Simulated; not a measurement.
# Bi4Au2, a composed functional: a self-consistent calculation at fixed positions

Program: an electronic-structure code (development build), plane waves with its own PAW datasets. The cell is a known structure type with other elements put in, at an estimated volume, with no exact symmetry. It was generated, and needn't be a real material.

## Input

Lengths are in Å, energies in eV and positions fractional. Keys for the starting density, mixing and convergence are left out.

```yaml
crystal:
  lattice:
    - [-0.05683926, 4.34157206, -0.02480593]
    - [6.75899342, -2.25597774, 0.11268341]
    - [1.21665133, 0.01577016, -5.62250624]
  atoms:
    - { symbol: Bi, position: [0.146089, 0.362208, 0.776588] }
    - { symbol: Bi, position: [0.735499, 0.675754, 0.285508] }
    - { symbol: Bi, position: [0.574898, 0.099862, 0.288776] }
    - { symbol: Bi, position: [0.444513, 0.896054, 0.835304] }
    - { symbol: Au, position: [0.245885, 0.428009, 0.221929] }
    - { symbol: Au, position: [0.837716, 0.555574, 0.802001] }
kpoints:
  mp_grid: { grid: [5, 3, 3], shift: [0.5, 0.5, 0.5] }
magnetization:
  spin_polarized: false
scf:
  occupations: { method: fermi_dirac }
  lower_state_search: "off"
hamiltonian:
  pseudopotentials: { kind: paw }
  xc: { exchange: r2scan, correlation: pbe }
basis:
  ecutwfc: 500
```

## Result

- Free energy: -75956.3882 eV per cell, -12659.3980 eV per atom (its zero depends on the PAW datasets)
- Energy extrapolated to zero smearing: -75956.3477 eV per cell
- Valence electrons: 98
- k-points at the start of the run: 23
- Spin: not polarised

Electrons near each atom are the smooth valence density's integral over a sphere (radii in Å: Bi 1.40, Au 1.40). The spheres may overlap, only waves up to 11 Å⁻¹ are summed, and the values aren't ionic charges.

| Atom | Electrons |
|---|---|
| Bi 1 | 13.18 |
| Bi 2 | 12.98 |
| Bi 3 | 12.76 |
| Bi 4 | 12.75 |
| Au 5 | 18.12 |
| Au 6 | 18.22 |

Long-wave Fourier components of the smooth valence density, as its integral over the cell times exp(-iG·r), in electrons:

| h k l | d, Å | Re | Im |
|---|---|---|---|
| 0 1 0 | 6.598 | -24.8 | 0.31 |
| 0 0 1 | 5.640 | 10.7 | -1.85 |
| 0 1 1 | 4.777 | -10.6 | -1.53 |
| 1 -1 0 | 4.157 | -5.18 | 6.79 |
| 1 0 0 | 4.090 | -5.50 | 1.04 |
| 0 1 -1 | 3.922 | 0.90 | 4.84 |
| 1 -1 -1 | 3.432 | -11.9 | 14.7 |
| 1 0 1 | 3.429 | -0.10 | 8.43 |
| 0 2 0 | 3.299 | 16.0 | 3.58 |
| 1 -1 1 | 3.267 | 4.62 | -10.6 |
| 1 0 -1 | 3.204 | 2.12 | -16.3 |
| 1 -2 0 | 3.133 | -35.0 | -4.09 |
| 0 2 1 | 3.129 | -6.41 | 12.2 |
| 1 1 0 | 3.048 | -37.5 | -0.17 |

This state isn't known to be the ground state.
